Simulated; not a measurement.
# Ge10Eu4, PBEsol: a self-consistent calculation at fixed positions

Program: an electronic-structure code (development build), plane waves with its own PAW datasets. The cell is a known structure type with other elements put in, then strained and with its atoms displaced. It was generated, and needn't be a real material.

## Input

Lengths are in Å, energies in eV and positions fractional. Keys for the starting density, mixing and convergence are left out.

```yaml
crystal:
  lattice:
    - [10.296753, 0.073091, -0.226216]
    - [0.073091, 10.362657, 0.072633]
    - [-0.068807, 0.022093, 3.135109]
  atoms:
    - { symbol: Ge, position: [0.291369, 0.43564, 0.004967] }
    - { symbol: Ge, position: [0.558932, 0.288287, 0.992638] }
    - { symbol: Ge, position: [0.704444, 0.566034, 0.997796] }
    - { symbol: Ge, position: [0.435977, 0.710933, 0.984594] }
    - { symbol: Ge, position: [0.798152, 0.064696, 0.001557] }
    - { symbol: Ge, position: [0.068208, 0.203213, 0.980705] }
    - { symbol: Ge, position: [0.19775, 0.93382, 0.009515] }
    - { symbol: Ge, position: [0.925979, 0.803582, 0.025529] }
    - { symbol: Eu, position: [0.162286, 0.665331, 0.508935] }
    - { symbol: Eu, position: [0.325402, 0.170018, 0.509895] }
    - { symbol: Eu, position: [0.822831, 0.322321, 0.501344] }
    - { symbol: Eu, position: [0.674692, 0.823288, 0.48393] }
    - { symbol: Ge, position: [0.000112, 0.500218, 0.95954] }
    - { symbol: Ge, position: [0.494093, 0.010863, 0.012972] }
kpoints:
  mp_grid: { grid: [2, 2, 6], shift: [0.0, 0.5, 0.5] }
magnetization:
  spin_polarized: false
scf:
  occupations: { method: fermi_dirac }
  lower_state_search: "off"
hamiltonian:
  pseudopotentials: { kind: paw }
  xc: pbesol
basis:
  ecutwfc: 420
```

## Result

- Free energy: -77171.0510 eV per cell, -5512.2179 eV per atom (its zero depends on the PAW datasets)
- Energy extrapolated to zero smearing: -77169.5793 eV per cell
- Valence electrons: 208
- k-points at the start of the run: 12
- Spin: not polarised

Electrons near each atom are the smooth valence density's integral over a sphere (radii in Å: Ge 1.40, Eu 1.40). The spheres may overlap, only waves up to 11 Å⁻¹ are summed, and the values aren't ionic charges.

| Atom | Electrons |
|---|---|
| Ge 1 | 12.66 |
| Ge 2 | 12.67 |
| Ge 3 | 12.65 |
| Ge 4 | 12.63 |
| Ge 5 | 12.67 |
| Ge 6 | 12.67 |
| Ge 7 | 12.64 |
| Ge 8 | 12.70 |
| Eu 9 | 14.89 |
| Eu 10 | 14.96 |
| Eu 11 | 14.91 |
| Eu 12 | 14.93 |
| Ge 13 | 12.83 |
| Ge 14 | 12.84 |

Long-wave Fourier components of the smooth valence density, as its integral over the cell times exp(-iG·r), in electrons:

| h k l | d, Å | Re | Im |
|---|---|---|---|
| 0 1 0 | 10.361 | 1.50 | -1.13 |
| 1 0 0 | 10.289 | 1.29 | 0.27 |
| 1 1 0 | 7.354 | -14.3 | 1.78 |
| 1 -1 0 | 7.248 | -10.6 | -1.06 |
| 0 2 0 | 5.181 | -14.3 | -2.82 |
| 2 0 0 | 5.144 | -13.8 | -0.39 |
| 1 2 0 | 4.654 | -12.3 | -1.24 |
| 2 1 0 | 4.635 | 15.9 | 3.02 |
| 1 -2 0 | 4.600 | 17.8 | -4.41 |
| 2 -1 0 | 4.581 | -14.0 | 3.10 |
| 2 2 0 | 3.677 | -15.5 | -1.90 |
| 2 -2 0 | 3.624 | -10.6 | 1.78 |
| 0 3 0 | 3.454 | -3.34 | 0.45 |
| 3 0 0 | 3.429 | -5.14 | -4.43 |

This state isn't known to be the ground state.
